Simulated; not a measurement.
# Sm2Cl4, PBE: a self-consistent calculation at fixed positions

Program: an electronic-structure code (development build), plane waves with its own PAW datasets. The cell is a known structure type with other elements put in, at an estimated volume. It was generated, and needn't be a real material.

## Input

Lengths are in Å, energies in eV and positions fractional. Keys for the starting density, mixing and convergence are left out.

```yaml
crystal:
  lattice:
    - [3.52159967, 3.52159967, 0.0]
    - [-3.52159967, 3.52159967, 0.0]
    - [0.0, 0.0, 7.04319933]
  atoms:
    - { symbol: Sm, position: [0.0, 0.0, 0.0], spin: 6.0 }
    - { symbol: Sm, position: [0.5, 0.5, 0.5], spin: 6.0 }
    - { symbol: Cl, position: [0.5, 0.0, 0.25] }
    - { symbol: Cl, position: [0.0, 0.5, 0.75] }
    - { symbol: Cl, position: [0.5, 0.0, 0.75] }
    - { symbol: Cl, position: [0.0, 0.5, 0.25] }
kpoints:
  mp_grid: { grid: [4, 4, 3], shift: [0.0, 0.0, 0.5] }
magnetization:
  spin_polarized: true
scf:
  occupations: { method: fermi_dirac }
hamiltonian:
  pseudopotentials: { kind: paw }
  xc: pbe
basis:
  ecutwfc: 420
```

## Result

- Free energy: -20821.2820 eV per cell, -3470.2137 eV per atom (its zero depends on the PAW datasets)
- Energy extrapolated to zero smearing: -20821.0604 eV per cell
- Valence electrons: 60
- k-points at the start of the run: 12
- Spin: collinear
- Total spin moment of the cell: about 12.0 μB

Electrons near each atom are the smooth valence density's integral over a sphere (radii in Å: Sm 1.40, Cl 1.28). The spheres may overlap, only waves up to 11 Å⁻¹ are summed, and the values aren't ionic charges. The spin moments are the program's own, from other spheres that don't overlap.

| Atom | Electrons | Spin moment, μB |
|---|---|---|
| Sm 1 | 13.71 | 5.87 |
| Sm 2 | 13.71 | 5.87 |
| Cl 3 | 6.25 | -0.01 |
| Cl 4 | 6.25 | -0.01 |
| Cl 5 | 6.25 | -0.01 |
| Cl 6 | 6.25 | -0.01 |

Long-wave Fourier components of the smooth valence density, as the integral over the cell of the density times exp(-iG·r), in electrons:

| h k l | d, Å | Re | Im |
|---|---|---|---|
| 0 1 1 | 4.066 | 22.2 | 0.00 |
| 0 1 -1 | 4.066 | 22.2 | 0.00 |
| 1 0 1 | 4.066 | 22.2 | 0.00 |
| 1 0 -1 | 4.066 | 22.2 | 0.00 |
| 1 1 0 | 3.522 | 2.88 | 0.00 |
| 1 -1 0 | 3.522 | 2.88 | 0.00 |
| 0 0 2 | 3.522 | 2.88 | 0.00 |
| 0 2 0 | 2.490 | 24.8 | 0.00 |
| 2 0 0 | 2.490 | 24.8 | 0.00 |
| 1 1 2 | 2.490 | 24.8 | 0.00 |
| 1 1 -2 | 2.490 | 24.8 | 0.00 |
| 1 -1 2 | 2.490 | 24.8 | 0.00 |
| 1 -1 -2 | 2.490 | 24.8 | 0.00 |
| 1 2 1 | 2.124 | 11.7 | 0.00 |

This state isn't known to be the ground state. An open f shell has many self-consistent states, and a run often ends in a higher one.
